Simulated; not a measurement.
# As2Mg2I2, LDA: a self-consistent calculation at fixed positions

Program: an electronic-structure code (development build), plane waves with its own PAW datasets. The cell is a known structure type with other elements put in, then strained and with its atoms displaced. It was generated, and needn't be a real material.

## Input

Lengths are in Å, energies in eV and positions fractional. Keys for the starting density, mixing and convergence are left out.

```yaml
crystal:
  lattice:
    - [6.730865, -0.217494, 0.315557]
    - [0.356269, 5.455205, 3.433656]
    - [-0.854495, -0.940591, 3.433555]
  atoms:
    - { symbol: As, position: [0.749781, 0.516202, 0.623319] }
    - { symbol: As, position: [0.260203, 0.491879, 0.395472] }
    - { symbol: Mg, position: [0.084106, 0.250686, 0.921167] }
    - { symbol: Mg, position: [0.897018, 0.753287, 0.085703] }
    - { symbol: I, position: [0.62249, 0.198715, 0.224332] }
    - { symbol: I, position: [0.380076, 0.797959, 0.788008] }
kpoints:
  mp_grid: { grid: [3, 3, 5], shift: [0.0, 0.0, 0.0] }
magnetization:
  spin_polarized: false
scf:
  occupations: { method: fermi_dirac }
  lower_state_search: "off"
hamiltonian:
  pseudopotentials: { kind: paw }
  xc: lda
basis:
  ecutwfc: 420
```

## Result

- Free energy: -28061.1036 eV per cell, -4676.8506 eV per atom (its zero depends on the PAW datasets)
- Energy extrapolated to zero smearing: -28061.0376 eV per cell
- Valence electrons: 84
- k-points at the start of the run: 23
- Spin: not polarised

Electrons near each atom are the smooth valence density's integral over a sphere (radii in Å: As 1.40, Mg 1.40, I 1.40). The spheres may overlap, only waves up to 11 Å⁻¹ are summed, and the values aren't ionic charges.

| Atom | Electrons |
|---|---|
| As 1 | 14.02 |
| As 2 | 13.95 |
| Mg 3 | 8.91 |
| Mg 4 | 8.94 |
| I 5 | 15.04 |
| I 6 | 15.04 |

Long-wave Fourier components of the smooth valence density, as its integral over the cell times exp(-iG·r), in electrons:

| h k l | d, Å | Re | Im |
|---|---|---|---|
| 1 0 0 | 6.593 | -7.63 | 1.12 |
| 0 1 0 | 6.182 | -17.7 | 0.77 |
| 1 1 0 | 4.771 | 1.30 | -0.34 |
| 1 -1 0 | 4.287 | -11.1 | 1.01 |
| 0 1 1 | 3.461 | 3.13 | -1.01 |
| 0 0 1 | 3.453 | 0.92 | 0.53 |
| 1 0 -1 | 3.351 | 3.07 | 0.35 |
| 2 0 0 | 3.296 | -14.6 | 1.99 |
| 1 -1 -1 | 3.263 | 3.76 | 0.54 |
| 0 2 0 | 3.091 | -10.9 | -1.03 |
| 2 1 0 | 3.047 | -11.9 | -3.08 |
| 1 2 0 | 2.921 | 10.4 | -0.34 |
| 1 1 1 | 2.898 | 31.5 | -2.28 |
| 1 0 1 | 2.832 | 11.8 | 1.14 |

This state isn't known to be the ground state.
